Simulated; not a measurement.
# Ag6As2O8, BLYP: a self-consistent calculation at fixed positions

Program: an electronic-structure code (development build), plane waves with its own PAW datasets. The cell is a known structure type with other elements put in, then strained and with its atoms displaced. It was generated, and needn't be a real material.

## Input

Lengths are in Å, energies in eV and positions fractional. Keys for the starting density, mixing and convergence are left out.

```yaml
crystal:
  lattice:
    - [6.253276, -0.002315, -0.021973]
    - [-0.002315, 6.277571, 0.028067]
    - [-0.021973, 0.028067, 6.24821]
  atoms:
    - { symbol: Ag, position: [0.250392, 0.011689, 0.502013] }
    - { symbol: Ag, position: [0.522949, 0.268396, 0.004314] }
    - { symbol: Ag, position: [0.76223, 0.995678, 0.508243] }
    - { symbol: Ag, position: [0.50078, 0.762369, 0.987197] }
    - { symbol: Ag, position: [0.009385, 0.505675, 0.252233] }
    - { symbol: Ag, position: [0.980317, 0.486955, 0.752778] }
    - { symbol: As, position: [0.986664, 0.979051, 0.001143] }
    - { symbol: As, position: [0.496099, 0.5114, 0.51332] }
    - { symbol: O, position: [0.143439, 0.158032, 0.137821] }
    - { symbol: O, position: [0.6501, 0.358666, 0.368618] }
    - { symbol: O, position: [0.870227, 0.853969, 0.154997] }
    - { symbol: O, position: [0.352763, 0.667789, 0.375861] }
    - { symbol: O, position: [0.132839, 0.854851, 0.834005] }
    - { symbol: O, position: [0.643298, 0.670236, 0.639523] }
    - { symbol: O, position: [0.828184, 0.14815, 0.845747] }
    - { symbol: O, position: [0.356046, 0.341557, 0.63613] }
kpoints:
  mp_grid: { grid: [3, 3, 3], shift: [0.0, 0.0, 0.0] }
magnetization:
  spin_polarized: false
scf:
  occupations: { method: tetrahedron }
  lower_state_search: "off"
hamiltonian:
  pseudopotentials: { kind: paw }
  xc: blyp
basis:
  ecutwfc: 420
```

## Result

- Free energy: -59909.1003 eV per cell, -3744.3188 eV per atom (its zero depends on the PAW datasets)
- Valence electrons: 192
- k-points at the start of the run: 14
- Spin: not polarised

Electrons near each atom are the smooth valence density's integral over a sphere (radii in Å: Ag 1.40, As 1.40, O 0.95). The spheres may overlap, only waves up to 11 Å⁻¹ are summed, and the values aren't ionic charges.

| Atom | Electrons |
|---|---|
| Ag 1 | 17.86 |
| Ag 2 | 17.83 |
| Ag 3 | 17.87 |
| Ag 4 | 17.78 |
| Ag 5 | 17.82 |
| Ag 6 | 17.81 |
| As 7 | 18.19 |
| As 8 | 18.51 |
| O 9 | 5.70 |
| O 10 | 5.80 |
| O 11 | 6.17 |
| O 12 | 5.89 |
| O 13 | 5.84 |
| O 14 | 5.91 |
| O 15 | 5.72 |
| O 16 | 5.89 |

Long-wave Fourier components of the smooth valence density, as the integral over the cell of the density times exp(-iG·r), in electrons:

| h k l | d, Å | Re | Im |
|---|---|---|---|
| 0 1 0 | 6.277 | 0.51 | 1.50 |
| 1 0 0 | 6.253 | 1.37 | 4.84 |
| 0 0 1 | 6.248 | -2.30 | 4.03 |
| 0 1 1 | 4.448 | 6.86 | 0.86 |
| 1 0 -1 | 4.435 | 11.5 | 6.77 |
| 1 -1 0 | 4.432 | 8.31 | -0.17 |
| 1 1 0 | 4.429 | 9.97 | 0.36 |
| 0 1 -1 | 4.409 | 6.73 | -0.82 |
| 1 0 1 | 4.404 | 4.25 | 1.20 |
| 1 -1 -1 | 3.634 | -2.21 | -2.08 |
| 1 1 1 | 3.615 | 5.81 | 4.39 |
| 1 1 -1 | 3.611 | -2.27 | 1.91 |
| 1 -1 1 | 3.596 | -5.01 | -1.40 |
| 0 2 0 | 3.139 | 32.8 | 7.34 |

This state isn't known to be the ground state.
